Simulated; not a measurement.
# AuLuSn, PBE: a self-consistent calculation at fixed positions

Program: an electronic-structure code (development build), plane waves with its own PAW datasets. The cell is a known structure type with other elements put in, then strained and with its atoms displaced. It was generated, and needn't be a real material.

## Input

Lengths are in Å, energies in eV and positions fractional. Keys for the starting density, mixing and convergence are left out.

```yaml
crystal:
  lattice:
    - [-0.005569, 3.289765, 3.290695]
    - [3.309457, -0.014107, 3.299233]
    - [3.278556, 3.267401, 0.016795]
  atoms:
    - { symbol: Au, position: [0.211281, 0.291735, 0.243625] }
    - { symbol: Lu, position: [0.522946, 0.462581, 0.543079] }
    - { symbol: Sn, position: [0.938205, 0.005729, 0.011549] }
kpoints:
  mp_grid: { grid: [5, 5, 5], shift: [0.0, 0.0, 0.0] }
magnetization:
  spin_polarized: false
scf:
  occupations: { method: fermi_dirac }
  lower_state_search: "off"
hamiltonian:
  pseudopotentials: { kind: paw }
  xc: pbe
basis:
  ecutwfc: 420
```

## Result

- Free energy: -33907.6106 eV per cell, -11302.5369 eV per atom (its zero depends on the PAW datasets)
- Energy extrapolated to zero smearing: -33907.6050 eV per cell
- Valence electrons: 58
- k-points at the start of the run: 63
- Spin: not polarised

Electrons near each atom are the smooth valence density's integral over a sphere (radii in Å: Au 1.40, Lu 1.40, Sn 1.40). The spheres may overlap, only waves up to 11 Å⁻¹ are summed, and the values aren't ionic charges.

| Atom | Electrons |
|---|---|
| Au 1 | 18.12 |
| Lu 2 | 23.01 |
| Sn 3 | 12.38 |

Long-wave Fourier components of the smooth valence density, as the integral over the cell of the density times exp(-iG·r), in electrons:

| h k l | d, Å | Re | Im |
|---|---|---|---|
| 0 1 0 | 3.819 | -12.7 | -18.4 |
| 1 0 0 | 3.806 | -6.70 | -7.03 |
| 1 1 1 | 3.797 | -9.96 | 20.1 |
| 0 0 1 | 3.772 | -8.30 | -9.39 |
| 0 1 1 | 3.297 | 14.5 | 1.19 |
| 1 1 0 | 3.287 | 13.6 | 4.91 |
| 1 0 1 | 3.285 | 12.7 | -8.10 |
| 1 -1 0 | 2.340 | 26.9 | 1.54 |
| 1 2 1 | 2.337 | 29.2 | 0.21 |
| 2 1 1 | 2.326 | 27.0 | 1.60 |
| 0 1 -1 | 2.321 | 27.2 | 4.57 |
| 1 0 -1 | 2.318 | 28.3 | 6.33 |
| 1 1 2 | 2.314 | 27.7 | -4.41 |
| 0 2 1 | 1.997 | -3.96 | 2.83 |

This state isn't known to be the ground state.
